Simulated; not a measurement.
# Y2Te, PBE: a self-consistent calculation at fixed positions

Program: an electronic-structure code (development build), plane waves with its own PAW datasets. The cell is a known structure type with other elements put in, then strained and with its atoms displaced. It was generated, and needn't be a real material.

## Input

Lengths are in Å, energies in eV and positions fractional. Keys for the starting density, mixing and convergence are left out.

```yaml
crystal:
  lattice:
    - [-0.0114, 3.774233, 3.768453]
    - [3.781169, -0.009922, 3.766975]
    - [3.773646, 3.765233, -0.0024]
  atoms:
    - { symbol: "Y", position: [0.24121, 0.260968, 0.231935] }
    - { symbol: "Y", position: [0.753296, 0.747857, 0.801856] }
    - { symbol: Te, position: [0.025295, 0.027953, 0.020697] }
kpoints:
  mp_grid: { grid: [4, 4, 4], shift: [0.5, 0.0, 0.5] }
magnetization:
  spin_polarized: false
scf:
  occupations: { method: fermi_dirac }
  lower_state_search: "off"
hamiltonian:
  pseudopotentials: { kind: paw }
  xc: pbe
basis:
  ecutwfc: 420
```

## Result

- Free energy: -14678.3530 eV per cell, -4892.7843 eV per atom (its zero depends on the PAW datasets)
- Energy extrapolated to zero smearing: -14678.2711 eV per cell
- Valence electrons: 38
- k-points at the start of the run: 32
- Spin: not polarised

Electrons near each atom are the smooth valence density's integral over a sphere (radii in Å: Y 1.40, Te 1.40). The spheres may overlap, only waves up to 11 Å⁻¹ are summed, and the values aren't ionic charges.

| Atom | Electrons |
|---|---|
| Y 1 | 8.87 |
| Y 2 | 8.83 |
| Te 3 | 14.17 |

Long-wave Fourier components of the smooth valence density, as its integral over the cell times exp(-iG·r), in electrons:

| h k l | d, Å | Re | Im |
|---|---|---|---|
| 1 0 0 | 4.368 | 12.5 | -1.91 |
| 0 1 0 | 4.366 | 11.3 | -2.10 |
| 0 0 1 | 4.354 | 15.2 | -1.91 |
| 1 1 1 | 4.351 | 7.53 | -5.02 |
| 0 1 1 | 3.783 | -2.06 | -1.71 |
| 1 0 1 | 3.775 | -1.81 | -2.12 |
| 1 1 0 | 3.769 | -2.48 | -3.61 |
| 1 -1 0 | 2.679 | 17.5 | 0.55 |
| 1 0 -1 | 2.671 | 17.3 | 0.86 |
| 1 2 1 | 2.669 | 15.5 | -6.29 |
| 0 1 -1 | 2.667 | 17.2 | 0.30 |
| 2 1 1 | 2.667 | 15.5 | -5.76 |
| 1 1 2 | 2.665 | 14.9 | -6.53 |
| 1 -1 -1 | 2.284 | 7.88 | 1.22 |

This state isn't known to be the ground state.
